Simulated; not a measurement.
# VSe6CdP2, PBE: a self-consistent calculation at fixed positions

Program: an electronic-structure code (development build), plane waves with its own PAW datasets. The cell is a known structure type with other elements put in, then strained and with its atoms displaced. It was generated, and needn't be a real material.

## Input

Lengths are in Å, energies in eV and positions fractional. Keys for the starting density, mixing and convergence are left out.

```yaml
crystal:
  lattice:
    - [6.304615, 0.04174, -0.000158]
    - [3.116031, -5.473151, -0.136606]
    - [2.009243, -0.152295, -6.903915]
  atoms:
    - { symbol: V, position: [0.313986, 0.379556, 0.989918] }
    - { symbol: Se, position: [0.380116, 0.661057, 0.734563] }
    - { symbol: Se, position: [0.953129, 0.643515, 0.269014] }
    - { symbol: Cd, position: [0.689918, 0.643485, 0.990048] }
    - { symbol: Se, position: [0.743186, 0.041167, 0.738604] }
    - { symbol: Se, position: [0.239893, 0.037038, 0.242537] }
    - { symbol: P, position: [0.060515, 0.003057, 0.838386] }
    - { symbol: P, position: [0.950863, 0.020234, 0.160256] }
    - { symbol: Se, position: [0.565879, 0.332181, 0.257822] }
    - { symbol: Se, position: [0.104788, 0.313299, 0.748938] }
kpoints:
  mp_grid: { grid: [4, 4, 3], shift: [0.0, 0.5, 0.0] }
magnetization:
  spin_polarized: false
scf:
  occupations: { method: fermi_dirac }
  lower_state_search: "off"
hamiltonian:
  pseudopotentials: { kind: paw }
  xc: pbe
basis:
  ecutwfc: 420
```

## Result

- Free energy: -45494.2453 eV per cell, -4549.4245 eV per atom (its zero depends on the PAW datasets)
- Energy extrapolated to zero smearing: -45494.0841 eV per cell
- Valence electrons: 139
- k-points at the start of the run: 24
- Spin: not polarised

Electrons near each atom are the smooth valence density's integral over a sphere (radii in Å: V 1.40, Se 1.40, Cd 1.40, P 1.39). The spheres may overlap, only waves up to 11 Å⁻¹ are summed, and the values aren't ionic charges.

| Atom | Electrons |
|---|---|
| V 1 | 12.02 |
| Se 2 | 15.15 |
| Se 3 | 14.97 |
| Cd 4 | 18.61 |
| Se 5 | 15.03 |
| Se 6 | 15.13 |
| P 7 | 5.32 |
| P 8 | 5.00 |
| Se 9 | 15.02 |
| Se 10 | 15.25 |

Long-wave Fourier components of the smooth valence density, as its integral over the cell times exp(-iG·r), in electrons:

| h k l | d, Å | Re | Im |
|---|---|---|---|
| 0 0 1 | 6.898 | 29.9 | 1.91 |
| 0 1 0 | 5.489 | -13.1 | -3.49 |
| 1 0 0 | 5.360 | -2.34 | -2.67 |
| 1 1 0 | 5.242 | -4.16 | 0.35 |
| 1 1 1 | 4.839 | -8.38 | -1.66 |
| 1 0 1 | 4.784 | -5.79 | 2.52 |
| 0 1 1 | 4.401 | -13.1 | 5.25 |
| 0 1 -1 | 4.196 | -12.2 | 2.45 |
| 1 0 -1 | 3.836 | -7.84 | 5.60 |
| 1 1 -1 | 3.724 | -9.85 | -11.9 |
| 0 0 2 | 3.449 | -48.2 | 1.70 |
| 1 1 2 | 3.314 | -14.1 | -13.1 |
| 1 0 2 | 3.251 | -13.2 | 13.8 |
| 1 -1 0 | 3.168 | 22.4 | -0.17 |

This state isn't known to be the ground state.
